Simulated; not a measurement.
# NCu, HSE06: a self-consistent calculation at fixed positions

Program: an electronic-structure code (development build), plane waves with its own PAW datasets. The cell is a known structure type with other elements put in, at an estimated volume. It was generated, and needn't be a real material.

## Input

Lengths are in Å, energies in eV and positions fractional. Keys for the starting density, mixing and convergence are left out.

```yaml
crystal:
  lattice:
    - [0.0, 2.1480194, 2.1480194]
    - [2.1480194, 0.0, 2.1480194]
    - [2.1480194, 2.1480194, 0.0]
  atoms:
    - { symbol: "N", position: [0.0, 0.0, 0.0] }
    - { symbol: Cu, position: [0.5, 0.5, 0.5], spin: 1.0 }
kpoints:
  mp_grid: { grid: [7, 7, 7], shift: [0, 0, 0] }
magnetization:
  spin_polarized: true
scf:
  occupations: { method: fermi_dirac, width: 0.0302 }
hamiltonian:
  pseudopotentials: { kind: paw }
  xc: hse06
basis:
  ecutwfc: 420
```

## Result

- Free energy: -7005.0694 eV per cell, -3502.5347 eV per atom (its zero depends on the PAW datasets)
- Energy extrapolated to zero smearing: -7005.0684 eV per cell
- Valence electrons: 24
- k-points at the start of the run: 20
- Spin: collinear
- Total spin moment of the cell: about 0.2 μB

Electrons near each atom are the smooth valence density's integral over a sphere (radii in Å: N 1.02, Cu 1.40). The spheres may overlap, only waves up to 11 Å⁻¹ are summed, and the values aren't ionic charges. The spin moments are the program's own, from other spheres that don't overlap.

| Atom | Electrons | Spin moment, μB |
|---|---|---|
| N 1 | 4.58 | 0.12 |
| Cu 2 | 18.81 | 0.05 |

Long-wave Fourier components of the smooth valence density, as its integral over the cell times exp(-iG·r), in electrons:

| h k l | d, Å | Re | Im |
|---|---|---|---|
| 0 0 1 | 2.480 | -10.4 | 0.00 |
| 0 1 0 | 2.480 | -10.4 | 0.00 |
| 1 0 0 | 2.480 | -10.4 | 0.00 |
| 1 1 1 | 2.480 | -10.4 | 0.00 |
| 0 1 1 | 2.148 | 14.2 | 0.00 |
| 1 0 1 | 2.148 | 14.2 | 0.00 |
| 1 1 0 | 2.148 | 14.2 | 0.00 |
| 0 1 -1 | 1.519 | 9.78 | 0.00 |
| 1 0 -1 | 1.519 | 9.78 | 0.00 |
| 1 1 2 | 1.519 | 9.78 | 0.00 |
| 1 2 1 | 1.519 | 9.78 | 0.00 |
| 1 -1 0 | 1.519 | 9.78 | 0.00 |
| 2 1 1 | 1.519 | 9.78 | 0.00 |
| 0 1 2 | 1.295 | -6.50 | 0.00 |

This state isn't known to be the ground state.
